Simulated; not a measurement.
# H4Al4Sr2Ir2B4, PBE: a self-consistent calculation at fixed positions

Program: an electronic-structure code (development build), plane waves with its own PAW datasets. The cell is a stack of two films. It was generated, and needn't be a real material.

## Input

Lengths are in Å, energies in eV and positions fractional. Keys for the starting density, mixing and convergence are left out.

```yaml
crystal:
  lattice:
    - [4.400329, 0.008639, -0.016921]
    - [0.01024, 5.135619, -0.031264]
    - [-0.042452, -0.066169, 10.73176]
  atoms:
    - { symbol: H, position: [0.874408, 0.671832, 0.176241] }
    - { symbol: H, position: [0.368635, 0.675172, 0.522643] }
    - { symbol: H, position: [0.374639, 0.495883, 0.050836] }
    - { symbol: H, position: [0.897058, 0.486874, 0.409605] }
    - { symbol: Al, position: [0.872073, 0.027814, 0.171505] }
    - { symbol: Al, position: [0.35523, 0.026138, 0.52144] }
    - { symbol: Al, position: [0.362098, 0.128619, 0.050379] }
    - { symbol: Al, position: [0.877339, 0.103134, 0.403055] }
    - { symbol: Sr, position: [0.396825, 0.570942, 0.291151] }
    - { symbol: Sr, position: [0.8638, 0.592755, 0.636492] }
    - { symbol: Ir, position: [0.371964, 0.640955, 0.839012] }
    - { symbol: Ir, position: [0.080698, 0.162653, 0.839232] }
    - { symbol: B, position: [0.85782, 0.784621, 0.796673] }
    - { symbol: B, position: [0.859805, 0.507941, 0.883203] }
    - { symbol: B, position: [0.596006, 0.282658, 0.799601] }
    - { symbol: B, position: [0.604392, 0.003472, 0.883968] }
kpoints:
  mp_grid: { grid: [4, 4, 2], shift: [0.0, 0.0, 0.5] }
magnetization:
  spin_polarized: false
scf:
  occupations: { method: fermi_dirac }
  lower_state_search: "off"
hamiltonian:
  pseudopotentials: { kind: paw }
  xc: pbe
basis:
  ecutwfc: 420
```

## Result

- Free energy: -33791.9957 eV per cell, -2111.9997 eV per atom (its zero depends on the PAW datasets)
- Energy extrapolated to zero smearing: -33791.9022 eV per cell
- Valence electrons: 82
- k-points at the start of the run: 16
- Spin: not polarised

Electrons near each atom are the smooth valence density's integral over a sphere (radii in Å: H 0.66, Al 1.40, Sr 1.40, Ir 1.40, B 1.15). The spheres may overlap, only waves up to 11 Å⁻¹ are summed, and the values aren't ionic charges.

| Atom | Electrons |
|---|---|
| H 1 | 0.63 |
| H 2 | 0.66 |
| H 3 | 0.61 |
| H 4 | 0.63 |
| Al 5 | 2.10 |
| Al 6 | 2.02 |
| Al 7 | 2.23 |
| Al 8 | 2.15 |
| Sr 9 | 8.02 |
| Sr 10 | 8.45 |
| Ir 11 | 16.13 |
| Ir 12 | 16.18 |
| B 13 | 3.36 |
| B 14 | 3.08 |
| B 15 | 3.11 |
| B 16 | 3.12 |

Long-wave Fourier components of the smooth valence density, as its integral over the cell times exp(-iG·r), in electrons:

| h k l | d, Å | Re | Im |
|---|---|---|---|
| 0 0 1 | 10.731 | 13.3 | 28.9 |
| 0 0 2 | 5.365 | -19.0 | 27.0 |
| 0 1 0 | 5.135 | -10.8 | 4.72 |
| 0 1 -1 | 4.654 | 3.65 | -3.54 |
| 0 1 1 | 4.610 | 4.09 | -5.11 |
| 1 0 0 | 4.400 | 1.13 | -9.28 |
| 1 0 -1 | 4.082 | -4.36 | -15.1 |
| 1 0 1 | 4.060 | 1.83 | -0.40 |
| 0 1 -2 | 3.733 | 2.41 | -3.63 |
| 0 1 2 | 3.687 | 9.47 | -2.36 |
| 0 0 3 | 3.577 | -20.9 | 7.69 |
| 1 0 -2 | 3.415 | -12.6 | 7.23 |
| 1 0 2 | 3.389 | 13.5 | 1.02 |
| 1 1 0 | 3.348 | 9.27 | -9.96 |

This state isn't known to be the ground state.
